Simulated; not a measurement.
# Pd3Tm, PBE: a self-consistent calculation at fixed positions

Program: an electronic-structure code (development build), plane waves with its own PAW datasets. The cell matches entry 1523655 of the Crystallography Open Database, at 0.994 times its volume per atom.

## Input

Lengths are in Å, energies in eV and positions fractional. Keys for the starting density, mixing and convergence are left out.

```yaml
crystal:
  lattice:
    - [4.038995, 0.0, 0.0]
    - [0.0, 4.038995, 0.0]
    - [0.0, 0.0, 4.038995]
  atoms:
    - { symbol: Pd, position: [0.0, 0.5, 0.5] }
    - { symbol: Pd, position: [0.5, 0.0, 0.5] }
    - { symbol: Pd, position: [0.5, 0.5, 0.0] }
    - { symbol: Tm, position: [0.0, 0.0, 0.0] }
kpoints:
  mp_grid: { grid: [5, 5, 5], shift: [0.5, 0.5, 0.5] }
magnetization:
  spin_polarized: false
scf:
  occupations: { method: fermi_dirac }
  lower_state_search: "off"
hamiltonian:
  pseudopotentials: { kind: paw }
  xc: pbe
basis:
  ecutwfc: 420
```

## Result

- Free energy: -33832.5393 eV per cell, -8458.1348 eV per atom (its zero depends on the PAW datasets)
- Energy extrapolated to zero smearing: -33832.2918 eV per cell
- Valence electrons: 77
- k-points at the start of the run: 10
- Spin: not polarised

Electrons near each atom are the smooth valence density's integral over a sphere (radii in Å: Pd 1.40, Tm 1.40). The spheres may overlap, only waves up to 11 Å⁻¹ are summed, and the values aren't ionic charges.

| Atom | Electrons |
|---|---|
| Pd 1 | 17.34 |
| Pd 2 | 17.34 |
| Pd 3 | 17.34 |
| Tm 4 | 21.15 |

Long-wave Fourier components of the smooth valence density, as its integral over the cell times exp(-iG·r), in electrons:

| h k l | d, Å | Re | Im |
|---|---|---|---|
| 0 0 1 | 4.039 | 4.14 | 0.00 |
| 0 1 0 | 4.039 | 4.14 | 0.00 |
| 1 0 0 | 4.039 | 4.14 | 0.00 |
| 0 1 1 | 2.856 | 4.09 | 0.00 |
| 0 1 -1 | 2.856 | 4.09 | 0.00 |
| 1 0 1 | 2.856 | 4.09 | 0.00 |
| 1 0 -1 | 2.856 | 4.09 | 0.00 |
| 1 1 0 | 2.856 | 4.09 | 0.00 |
| 1 -1 0 | 2.856 | 4.09 | 0.00 |
| 1 1 1 | 2.332 | 40.5 | 0.00 |
| 1 1 -1 | 2.332 | 40.5 | 0.00 |
| 1 -1 1 | 2.332 | 40.5 | 0.00 |
| 1 -1 -1 | 2.332 | 40.5 | 0.00 |
| 0 0 2 | 2.019 | 34.2 | 0.00 |

This state isn't known to be the ground state.
